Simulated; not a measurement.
# Fe2Se8Mo6, r2SCAN: a self-consistent calculation at fixed positions

Program: an electronic-structure code (development build), plane waves with its own PAW datasets. The cell is a known structure type with other elements put in, then strained and with its atoms displaced. It was generated, and needn't be a real material.

## Input

Lengths are in Å, energies in eV and positions fractional. Keys for the starting density, mixing and convergence are left out.

```yaml
crystal:
  lattice:
    - [6.917585, -0.149564, -0.157926]
    - [-0.308369, 6.929059, 0.055692]
    - [-1.023834, -0.668863, 6.623061]
  atoms:
    - { symbol: Fe, position: [0.09705, 0.971894, 0.848506] }
    - { symbol: Fe, position: [0.913849, 0.036087, 0.207417] }
    - { symbol: Se, position: [0.139856, 0.733892, 0.385013] }
    - { symbol: Se, position: [0.883423, 0.292525, 0.666579] }
    - { symbol: Se, position: [0.19953, 0.225037, 0.189958] }
    - { symbol: Se, position: [0.809751, 0.786851, 0.80451] }
    - { symbol: Se, position: [0.375517, 0.143542, 0.733126] }
    - { symbol: Se, position: [0.649702, 0.872199, 0.264836] }
    - { symbol: Se, position: [0.727872, 0.366451, 0.15961] }
    - { symbol: Se, position: [0.292835, 0.61759, 0.898415] }
    - { symbol: Mo, position: [0.181405, 0.434165, 0.518155] }
    - { symbol: Mo, position: [0.811094, 0.557637, 0.49151] }
    - { symbol: Mo, position: [0.396436, 0.570399, 0.226966] }
    - { symbol: Mo, position: [0.608506, 0.476942, 0.772857] }
    - { symbol: Mo, position: [0.540289, 0.212916, 0.369821] }
    - { symbol: Mo, position: [0.475661, 0.79827, 0.600174] }
kpoints:
  mp_grid: { grid: [3, 3, 3], shift: [0.5, 0.5, 0.0] }
magnetization:
  spin_polarized: false
scf:
  occupations: { method: fermi_dirac }
  lower_state_search: "off"
hamiltonian:
  pseudopotentials: { kind: paw }
  xc: r2scan
basis:
  ecutwfc: 500
```

## Result

- Free energy: -82600.4432 eV per cell, -5162.5277 eV per atom (its zero depends on the PAW datasets)
- Energy extrapolated to zero smearing: -82600.2081 eV per cell
- Valence electrons: 244
- k-points at the start of the run: 14
- Spin: not polarised

Electrons near each atom are the smooth valence density's integral over a sphere (radii in Å: Fe 1.40, Se 1.40, Mo 1.40). The spheres may overlap, only waves up to 11 Å⁻¹ are summed, and the values aren't ionic charges.

| Atom | Electrons |
|---|---|
| Fe 1 | 15.39 |
| Fe 2 | 15.59 |
| Se 3 | 15.40 |
| Se 4 | 15.37 |
| Se 5 | 15.33 |
| Se 6 | 15.44 |
| Se 7 | 15.12 |
| Se 8 | 15.31 |
| Se 9 | 15.34 |
| Se 10 | 15.31 |
| Mo 11 | 12.74 |
| Mo 12 | 12.97 |
| Mo 13 | 12.86 |
| Mo 14 | 12.71 |
| Mo 15 | 12.68 |
| Mo 16 | 12.62 |

Long-wave Fourier components of the smooth valence density, as its integral over the cell times exp(-iG·r), in electrons:

| h k l | d, Å | Re | Im |
|---|---|---|---|
| 0 1 0 | 6.888 | -11.6 | 0.19 |
| 1 0 0 | 6.795 | -3.51 | 1.02 |
| 0 0 1 | 6.603 | -17.8 | -3.66 |
| 1 0 -1 | 5.225 | -1.13 | -5.37 |
| 1 -1 0 | 5.049 | 15.1 | 3.27 |
| 0 1 -1 | 5.017 | 25.0 | 2.37 |
| 1 1 0 | 4.650 | 16.9 | -3.16 |
| 0 1 1 | 4.550 | 4.02 | -5.38 |
| 1 0 1 | 4.361 | 9.59 | -2.68 |
| 1 1 -1 | 4.191 | 6.35 | 7.90 |
| 1 -1 -1 | 4.135 | 7.21 | 0.13 |
| 1 -1 1 | 3.897 | 50.3 | 4.14 |
| 1 1 1 | 3.504 | 43.9 | -7.39 |
| 0 2 0 | 3.444 | -12.6 | 1.77 |

This state isn't known to be the ground state.
